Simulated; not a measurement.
# F6CaN, PBE: a self-consistent calculation at fixed positions

Program: an electronic-structure code (development build), plane waves with its own PAW datasets. The cell is a known structure type with other elements put in, at an estimated volume. It was generated, and needn't be a real material.

## Input

Lengths are in Å, energies in eV and positions fractional. Keys for the starting density, mixing and convergence are left out.

```yaml
crystal:
  lattice:
    - [0.0, 3.950456, 3.950456]
    - [3.950456, 0.0, 3.950456]
    - [3.950456, 3.950456, 0.0]
  atoms:
    - { symbol: F, position: [0.75, 0.25, 0.25] }
    - { symbol: F, position: [0.25, 0.75, 0.25] }
    - { symbol: F, position: [0.25, 0.75, 0.75] }
    - { symbol: F, position: [0.75, 0.25, 0.75] }
    - { symbol: F, position: [0.25, 0.25, 0.75] }
    - { symbol: F, position: [0.75, 0.75, 0.25] }
    - { symbol: Ca, position: [0.5, 0.5, 0.5] }
    - { symbol: "N", position: [0.0, 0.0, 0.0] }
kpoints:
  mp_grid: { grid: [4, 4, 4], shift: [0.0, 0.0, 0.0] }
magnetization:
  spin_polarized: false
scf:
  occupations: { method: fermi_dirac }
  lower_state_search: "off"
hamiltonian:
  pseudopotentials: { kind: paw }
  xc: pbe
basis:
  ecutwfc: 420
```

## Result

- Free energy: -7040.2620 eV per cell, -880.0327 eV per atom (its zero depends on the PAW datasets)
- Energy extrapolated to zero smearing: -7040.1341 eV per cell
- Valence electrons: 57
- k-points at the start of the run: 8
- Spin: not polarised

Electrons near each atom are the smooth valence density's integral over a sphere (radii in Å: F 0.96, Ca 1.40, N 1.02). The spheres may overlap, only waves up to 11 Å⁻¹ are summed, and the values aren't ionic charges.

| Atom | Electrons |
|---|---|
| F 1 | 6.55 |
| F 2 | 6.55 |
| F 3 | 6.55 |
| F 4 | 6.55 |
| F 5 | 6.55 |
| F 6 | 6.55 |
| Ca 7 | 9.71 |
| N 8 | 3.85 |

Long-wave Fourier components of the smooth valence density, as its integral over the cell times exp(-iG·r), in electrons:

| h k l | d, Å | Re | Im |
|---|---|---|---|
| 0 0 1 | 4.562 | -3.62 | 0.00 |
| 0 1 0 | 4.562 | -3.62 | 0.00 |
| 1 0 0 | 4.562 | -3.62 | 0.00 |
| 1 1 1 | 4.562 | -3.62 | 0.00 |
| 0 1 1 | 3.950 | 22.4 | 0.00 |
| 1 0 1 | 3.950 | 22.4 | 0.00 |
| 1 1 0 | 3.950 | 22.4 | 0.00 |
| 1 2 1 | 2.793 | -2.37 | 0.00 |
| 2 1 1 | 2.793 | -2.37 | 0.00 |
| 0 1 -1 | 2.793 | -2.37 | 0.00 |
| 1 0 -1 | 2.793 | -2.37 | 0.00 |
| 1 1 2 | 2.793 | -2.37 | 0.00 |
| 1 -1 0 | 2.793 | -2.37 | 0.00 |
| 0 1 2 | 2.382 | -2.31 | 0.00 |

This state isn't known to be the ground state.
